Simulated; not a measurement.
# Cu2Pb3NaO8, a composed functional: a self-consistent calculation at fixed positions

Program: an electronic-structure code (development build), plane waves with its own PAW datasets. The cell is a known structure type with other elements put in, at an estimated volume. It was generated, and needn't be a real material.

## Input

Lengths are in Å, energies in eV and positions fractional. Keys for the starting density, mixing and convergence are left out.

```yaml
crystal:
  lattice:
    - [2.81658355, 4.87846561, 0.0]
    - [-2.81658355, 4.87846561, 0.0]
    - [0.0, 0.0, 7.23357608]
  atoms:
    - { symbol: Cu, position: [0.3333, 0.3334, 0.27344] }
    - { symbol: Cu, position: [0.6667, 0.6666, 0.72656] }
    - { symbol: Pb, position: [0.3333, 0.3334, 0.8326] }
    - { symbol: Pb, position: [0.6667, 0.6666, 0.1674] }
    - { symbol: Pb, position: [0.0, 0.0, 0.5] }
    - { symbol: Na, position: [0.0, 0.0, 0.0] }
    - { symbol: O, position: [0.3333, 0.3334, 0.4877] }
    - { symbol: O, position: [0.6667, 0.6666, 0.5123] }
    - { symbol: O, position: [0.18136, 0.18134, 0.1972] }
    - { symbol: O, position: [0.6373, 0.18136, 0.1972] }
    - { symbol: O, position: [0.18134, 0.6373, 0.1972] }
    - { symbol: O, position: [0.3627, 0.81866, 0.8028] }
    - { symbol: O, position: [0.81866, 0.81864, 0.8028] }
    - { symbol: O, position: [0.81864, 0.3627, 0.8028] }
kpoints:
  mp_grid: { grid: [4, 4, 3], shift: [0.0, 0.0, 0.5] }
magnetization:
  spin_polarized: false
scf:
  occupations: { method: fermi_dirac, width: 0.1018 }
  lower_state_search: "off"
hamiltonian:
  pseudopotentials: { kind: paw }
  xc: { exchange: { b88: 0.27, rpbe: 0.73 }, correlation: lda }
basis:
  ecutwfc: 420
```

## Result

- Free energy: -55501.4753 eV per cell, -3964.3911 eV per atom (its zero depends on the PAW datasets)
- Energy extrapolated to zero smearing: -55501.2190 eV per cell
- Valence electrons: 137
- k-points at the start of the run: 17
- Spin: not polarised

Electrons near each atom are the smooth valence density's integral over a sphere (radii in Å: Cu 1.40, Pb 1.40, Na 1.40, O 0.95). The spheres may overlap, only waves up to 11 Å⁻¹ are summed, and the values aren't ionic charges.

| Atom | Electrons |
|---|---|
| Cu 1 | 23.30 |
| Cu 2 | 23.30 |
| Pb 3 | 11.76 |
| Pb 4 | 11.76 |
| Pb 5 | 11.72 |
| Na 6 | 8.63 |
| O 7 | 5.81 |
| O 8 | 5.81 |
| O 9 | 5.80 |
| O 10 | 5.80 |
| O 11 | 5.81 |
| O 12 | 5.80 |
| O 13 | 5.80 |
| O 14 | 5.81 |

Long-wave Fourier components of the smooth valence density, as its integral over the cell times exp(-iG·r), in electrons:

| h k l | d, Å | Re | Im |
|---|---|---|---|
| 0 0 1 | 7.234 | 2.82 | 0.00 |
| 0 1 0 | 4.878 | -12.3 | 0.00 |
| 1 0 0 | 4.878 | -12.3 | 0.00 |
| 1 1 0 | 4.878 | -12.3 | 0.00 |
| 0 1 1 | 4.045 | -22.6 | 0.00 |
| 0 1 -1 | 4.045 | 25.5 | 0.00 |
| 1 0 1 | 4.045 | -22.6 | 0.00 |
| 1 0 -1 | 4.045 | 25.5 | 0.00 |
| 1 1 1 | 4.045 | 25.5 | 0.00 |
| 1 1 -1 | 4.045 | -22.6 | 0.00 |
| 0 0 2 | 3.617 | -36.0 | 0.00 |
| 0 1 2 | 2.905 | 38.4 | 0.00 |
| 0 1 -2 | 2.905 | 11.9 | 0.00 |
| 1 0 2 | 2.905 | 38.4 | 0.00 |

This state isn't known to be the ground state.
